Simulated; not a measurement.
# K2Zn2Sb2, PBE: a self-consistent calculation at fixed positions

Program: an electronic-structure code (development build), plane waves with its own PAW datasets. The cell is strained, with displaced atoms. It was generated, and needn't be a real material.

## Input

Lengths are in Å, energies in eV and positions fractional. Keys for the starting density, mixing and convergence are left out.

```yaml
crystal:
  lattice:
    - [4.550752, -0.005843, -0.051355]
    - [-2.280436, 3.990966, -0.025548]
    - [-0.118772, -0.136801, 10.411564]
  atoms:
    - { symbol: K, position: [0.014741, 0.029355, 0.997669] }
    - { symbol: K, position: [0.038683, 0.007522, 0.499643] }
    - { symbol: Zn, position: [0.383053, 0.665002, 0.753372] }
    - { symbol: Zn, position: [0.663676, 0.331193, 0.247615] }
    - { symbol: Sb, position: [0.279575, 0.615662, 0.261936] }
    - { symbol: Sb, position: [0.646651, 0.337173, 0.759398] }
kpoints:
  mp_grid: { grid: [5, 5, 2], shift: [0.0, 0.0, 0.0] }
magnetization:
  spin_polarized: false
scf:
  occupations: { method: fermi_dirac }
  lower_state_search: "off"
hamiltonian:
  pseudopotentials: { kind: paw }
  xc: pbe
basis:
  ecutwfc: 420
```

## Result

- Free energy: -22684.3595 eV per cell, -3780.7266 eV per atom (its zero depends on the PAW datasets)
- Energy extrapolated to zero smearing: -22684.3516 eV per cell
- Valence electrons: 72
- k-points at the start of the run: 26
- Spin: not polarised

Electrons near each atom are the smooth valence density's integral over a sphere (radii in Å: K 1.40, Zn 1.40, Sb 1.40). The spheres may overlap, only waves up to 11 Å⁻¹ are summed, and the values aren't ionic charges.

| Atom | Electrons |
|---|---|
| K 1 | 7.84 |
| K 2 | 7.85 |
| Zn 3 | 11.26 |
| Zn 4 | 11.22 |
| Sb 5 | 13.23 |
| Sb 6 | 13.24 |

Long-wave Fourier components of the smooth valence density, as the integral over the cell of the density times exp(-iG·r), in electrons:

| h k l | d, Å | Re | Im |
|---|---|---|---|
| 0 0 1 | 10.407 | 0.19 | 0.11 |
| 0 0 2 | 5.204 | -31.3 | 3.68 |
| 0 1 0 | 3.987 | -11.2 | -3.63 |
| 1 -1 0 | 3.957 | -4.02 | -0.40 |
| 1 0 0 | 3.947 | -8.45 | -2.34 |
| 0 1 -1 | 3.756 | 0.24 | -4.06 |
| 1 0 -1 | 3.731 | 4.10 | 8.57 |
| 1 -1 -1 | 3.707 | -1.30 | -3.87 |
| 0 1 1 | 3.691 | -0.31 | 0.41 |
| 1 -1 1 | 3.690 | 1.59 | 4.91 |
| 1 0 1 | 3.651 | -4.54 | -4.24 |
| 0 0 3 | 3.469 | -0.53 | 0.13 |
| 0 1 -2 | 3.205 | 31.6 | 2.20 |
| 1 0 -2 | 3.195 | 27.8 | -0.80 |

This state isn't known to be the ground state.
